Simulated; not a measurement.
# S4Sr2Ni2, RPBE: a self-consistent calculation at fixed positions

Program: an electronic-structure code (development build), plane waves with its own PAW datasets. The cell is a known structure type with other elements put in, then strained and with its atoms displaced. It was generated, and needn't be a real material.

## Input

Lengths are in Å, energies in eV and positions fractional. Keys for the starting density, mixing and convergence are left out.

```yaml
crystal:
  lattice:
    - [4.223451, -0.002778, 0.005281]
    - [-0.002778, 4.199505, 0.00032]
    - [0.010601, 0.000642, 8.477963]
  atoms:
    - { symbol: S, position: [0.739388, 0.256966, 0.50075] }
    - { symbol: S, position: [0.257284, 0.741931, 0.500268] }
    - { symbol: S, position: [0.239853, 0.26998, 0.152237] }
    - { symbol: S, position: [0.748167, 0.757323, 0.84956] }
    - { symbol: Sr, position: [0.252287, 0.254303, 0.809738] }
    - { symbol: Sr, position: [0.750579, 0.749807, 0.196419] }
    - { symbol: Ni, position: [0.259643, 0.248602, 0.408758] }
    - { symbol: Ni, position: [0.74747, 0.759542, 0.586524] }
kpoints:
  mp_grid: { grid: [4, 4, 2], shift: [0.5, 0.0, 0.5] }
magnetization:
  spin_polarized: false
scf:
  occupations: { method: fermi_dirac }
  lower_state_search: "off"
hamiltonian:
  pseudopotentials: { kind: paw }
  xc: rpbe
basis:
  ecutwfc: 420
```

## Result

- Free energy: -22422.4014 eV per cell, -2802.8002 eV per atom (its zero depends on the PAW datasets)
- Energy extrapolated to zero smearing: -22422.3514 eV per cell
- Valence electrons: 80
- k-points at the start of the run: 16
- Spin: not polarised

Electrons near each atom are the smooth valence density's integral over a sphere (radii in Å: S 1.32, Sr 1.40, Ni 1.38). The spheres may overlap, only waves up to 11 Å⁻¹ are summed, and the values aren't ionic charges.

| Atom | Electrons |
|---|---|
| S 1 | 5.64 |
| S 2 | 5.63 |
| S 3 | 5.50 |
| S 4 | 5.47 |
| Sr 5 | 8.04 |
| Sr 6 | 8.03 |
| Ni 7 | 18.25 |
| Ni 8 | 18.24 |

Long-wave Fourier components of the smooth valence density, as its integral over the cell times exp(-iG·r), in electrons:

| h k l | d, Å | Re | Im |
|---|---|---|---|
| 0 0 1 | 8.478 | -27.6 | -0.56 |
| 0 0 2 | 4.239 | 9.12 | 0.77 |
| 1 0 0 | 4.223 | -1.49 | 0.04 |
| 0 1 0 | 4.199 | 0.18 | 0.01 |
| 1 0 1 | 3.784 | -9.39 | -0.39 |
| 1 0 -1 | 3.777 | 12.3 | -0.47 |
| 0 1 1 | 3.763 | -11.6 | 0.40 |
| 0 1 -1 | 3.763 | 10.0 | -1.15 |
| 1 0 2 | 2.996 | 24.6 | -0.26 |
| 1 0 -2 | 2.988 | -26.0 | 1.36 |
| 0 1 2 | 2.984 | 25.6 | 0.28 |
| 0 1 -2 | 2.983 | -24.9 | 0.78 |
| 1 -1 0 | 2.980 | 36.3 | 0.74 |
| 1 1 0 | 2.976 | -36.3 | 1.84 |

This state isn't known to be the ground state.
